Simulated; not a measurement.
# Hg2Tb2, PBE +U: a self-consistent calculation at fixed positions

Program: an electronic-structure code (development build), plane waves with its own PAW datasets. The cell is strained, with displaced atoms. It was generated, and needn't be a real material.

## Input

Lengths are in Å, energies in eV and positions fractional. Keys for the starting density, mixing and convergence are left out.

```yaml
crystal:
  lattice:
    - [3.619632, -0.04396, -3.376371]
    - [-0.055233, 3.747403, -0.011273]
    - [3.590005, -0.066507, 3.346744]
  atoms:
    - { symbol: Hg, position: [0.005724, 0.023645, 0.061928] }
    - { symbol: Hg, position: [0.491526, 0.047584, 0.521681] }
    - { symbol: Tb, position: [0.975037, 0.484111, 0.495455] }
    - { symbol: Tb, position: [0.477555, 0.527448, 0.982927] }
kpoints:
  mp_grid: { grid: [4, 5, 4], shift: [0.5, 0.5, 0.0] }
magnetization:
  spin_polarized: true
scf:
  occupations: { method: fermi_dirac, width: 0.0524 }
hamiltonian:
  pseudopotentials: { kind: paw }
  xc: pbe
  hubbard:
    projectors: all-electron-ortho-atomic
    sites: [{ species: Tb, l: f, u_eff: 4.88 }]
basis:
  ecutwfc: 420
```

## Result

- Free energy: -47514.6442 eV per cell, -11878.6610 eV per atom (its zero depends on the PAW datasets)
- Energy extrapolated to zero smearing: -47514.6308 eV per cell
- Valence electrons: 78
- k-points at the start of the run: 40
- Spin: collinear
- Total spin moment of the cell: about -13.2 μB

Electrons near each atom are the smooth valence density's integral over a sphere (radii in Å: Hg 1.40, Tb 1.40). The spheres may overlap, only waves up to 11 Å⁻¹ are summed, and the values aren't ionic charges. The spin moments are the program's own, from other spheres that don't overlap.

| Atom | Electrons | Spin moment, μB |
|---|---|---|
| Hg 1 | 18.83 | -0.03 |
| Hg 2 | 18.81 | -0.03 |
| Tb 3 | 16.87 | -6.18 |
| Tb 4 | 16.82 | -6.21 |

Long-wave Fourier components of the smooth valence density, as its integral over the cell times exp(-iG·r), in electrons:

| h k l | d, Å | Re | Im |
|---|---|---|---|
| 1 0 0 | 4.937 | -0.02 | -1.24 |
| 0 0 1 | 4.895 | -1.18 | -2.84 |
| 0 1 0 | 3.746 | 1.97 | -5.55 |
| 1 0 1 | 3.603 | 1.80 | -12.8 |
| 1 0 -1 | 3.361 | 1.44 | 5.31 |
| 0 1 -1 | 3.012 | 0.22 | 8.99 |
| 1 -1 0 | 3.007 | 0.14 | -0.02 |
| 1 1 0 | 2.962 | 0.52 | -2.49 |
| 0 1 1 | 2.939 | -0.65 | 1.10 |
| 1 -1 1 | 2.637 | 41.0 | 4.41 |
| 1 1 1 | 2.559 | 38.4 | -6.25 |
| 1 1 -1 | 2.510 | 39.9 | 1.84 |
| 1 -1 -1 | 2.494 | 37.5 | 12.2 |
| 2 0 0 | 2.469 | 38.9 | 5.99 |

This state isn't known to be the ground state. An open f shell has many self-consistent states, and a run often ends in a higher one.
